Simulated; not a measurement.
# ZnF4, PBEsol: a self-consistent calculation at fixed positions

Program: an electronic-structure code (development build), plane waves with its own PAW datasets. The system is an isolated atom, molecule or cluster in a periodic box.

## Input

Lengths are in Å, energies in eV and positions fractional. Keys for the starting density, mixing and convergence are left out.

```yaml
crystal:
  lattice:
    - [10.59571, 0.0, 0.0]
    - [0.0, 10.59571, 0.0]
    - [0.0, 0.0, 10.59571]
  atoms:
    - { symbol: Zn, position: [0.5, 0.5, 0.5] }
    - { symbol: F, position: [0.597520438, 0.597520438, 0.597520438] }
    - { symbol: F, position: [0.597520438, 0.402479562, 0.402479562] }
    - { symbol: F, position: [0.402479562, 0.597520438, 0.402479562] }
    - { symbol: F, position: [0.402479562, 0.402479562, 0.597520438] }
kpoints:
  mp_grid: { grid: [1, 1, 1], shift: [0.0, 0.0, 0.0] }
magnetization:
  spin_polarized: false
scf:
  occupations: { method: fermi_dirac }
  lower_state_search: "off"
hamiltonian:
  pseudopotentials: { kind: paw }
  xc: pbesol
basis:
  ecutwfc: 420
```

## Result

- Free energy: -6475.7970 eV per cell, -1295.1594 eV per atom (its zero depends on the PAW datasets)
- Energy extrapolated to zero smearing: -6475.5842 eV per cell
- Valence electrons: 40
- k-points at the start of the run: 1
- Spin: not polarised

Electrons near each atom are the smooth valence density's integral over a sphere (radii in Å: Zn 1.40, F 0.96). The spheres may overlap, only waves up to 11 Å⁻¹ are summed, and the values aren't ionic charges.

| Atom | Electrons |
|---|---|
| Zn 1 | 12.78 |
| F 2 | 6.55 |
| F 3 | 6.55 |
| F 4 | 6.55 |
| F 5 | 6.55 |

Long-wave Fourier components of the smooth valence density, as its integral over the cell times exp(-iG·r), in electrons:

| h k l | d, Å | Re | Im |
|---|---|---|---|
| 0 0 1 | 10.596 | -33.9 | 0.00 |
| 0 1 0 | 10.596 | -33.9 | 0.00 |
| 1 0 0 | 10.596 | -33.9 | 0.00 |
| 0 1 1 | 7.492 | 28.9 | 0.00 |
| 0 1 -1 | 7.492 | 28.9 | 0.00 |
| 1 0 1 | 7.492 | 28.9 | 0.00 |
| 1 0 -1 | 7.492 | 28.9 | 0.00 |
| 1 1 0 | 7.492 | 28.9 | 0.00 |
| 1 -1 0 | 7.492 | 28.9 | 0.00 |
| 1 1 1 | 6.117 | -24.9 | -5.08 |
| 1 1 -1 | 6.117 | -24.9 | 5.08 |
| 1 -1 1 | 6.117 | -24.9 | 5.08 |
| 1 -1 -1 | 6.117 | -24.9 | -5.08 |
| 0 0 2 | 5.298 | 18.9 | 0.00 |

This state isn't known to be the ground state.
